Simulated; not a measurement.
# LiBeCu3, HSE06: a self-consistent calculation at fixed positions

Program: an electronic-structure code (development build), plane waves with its own PAW datasets. The cell is a known structure type with other elements put in, at an estimated volume. It was generated, and needn't be a real material.

## Input

Lengths are in Å, energies in eV and positions fractional. Keys for the starting density, mixing and convergence are left out.

```yaml
crystal:
  lattice:
    - [3.47083, 0.0, 0.0]
    - [0.0, 3.47083, 0.0]
    - [0.0, 0.0, 3.47083]
  atoms:
    - { symbol: Li, position: [0.5, 0.5, 0.5] }
    - { symbol: Be, position: [0.0, 0.0, 0.0] }
    - { symbol: Cu, position: [0.0, 0.0, 0.5], spin: 1.0 }
    - { symbol: Cu, position: [0.5, 0.0, 0.0], spin: 1.0 }
    - { symbol: Cu, position: [0.0, 0.5, 0.0], spin: -1.0 }
kpoints:
  mp_grid: { grid: [3, 3, 3], shift: [0, 0, 0] }
magnetization:
  spin_polarized: true
scf:
  occupations: { method: fermi_dirac, width: 0.0127 }
hamiltonian:
  pseudopotentials: { kind: paw }
  xc: hse06
basis:
  ecutwfc: 420
```

## Result

The hybrid ran on the mesh above. Its free energy and density were then corrected to a 5×5×5 mesh, by adding the change that a PBE run showed between the two meshes.

- Free energy: -20163.6314 eV per cell, -4032.7263 eV per atom (its zero depends on the PAW datasets)
- Valence electrons: 62
- k-points at the start of the run: 6
- Spin: collinear
- Total spin moment of the cell: about -0.1 μB

Electrons near each atom are the smooth valence density's integral over a sphere (radii in Å: Li 1.40, Be 1.31, Cu 1.40). The spheres may overlap, only waves up to 11 Å⁻¹ are summed, and the values aren't ionic charges. The spin moments are the program's own, from other spheres that don't overlap.

| Atom | Electrons | Spin moment, μB |
|---|---|---|
| Li 1 | 3.82 | -0.02 |
| Be 2 | 7.77 | 0.00 |
| Cu 3 | 19.80 | -0.04 |
| Cu 4 | 19.80 | -0.04 |
| Cu 5 | 19.80 | -0.02 |

Long-wave Fourier components of the smooth valence density, as its integral over the cell times exp(-iG·r), in electrons:

| h k l | d, Å | Re | Im |
|---|---|---|---|
| 0 0 1 | 3.471 | 14.4 | 0.00 |
| 0 1 0 | 3.471 | 14.4 | 0.00 |
| 1 0 0 | 3.471 | 14.4 | 0.00 |
| 0 1 1 | 2.454 | -11.0 | 0.00 |
| 0 1 -1 | 2.454 | -11.0 | 0.00 |
| 1 0 1 | 2.454 | -11.0 | 0.00 |
| 1 0 -1 | 2.454 | -11.0 | 0.00 |
| 1 1 0 | 2.454 | -11.0 | 0.00 |
| 1 -1 0 | 2.454 | -11.0 | 0.00 |
| 1 1 1 | 2.004 | -35.5 | 0.00 |
| 1 1 -1 | 2.004 | -35.5 | 0.00 |
| 1 -1 1 | 2.004 | -35.5 | 0.00 |
| 1 -1 -1 | 2.004 | -35.5 | 0.00 |
| 0 0 2 | 1.735 | 31.4 | 0.00 |

This state isn't known to be the ground state.
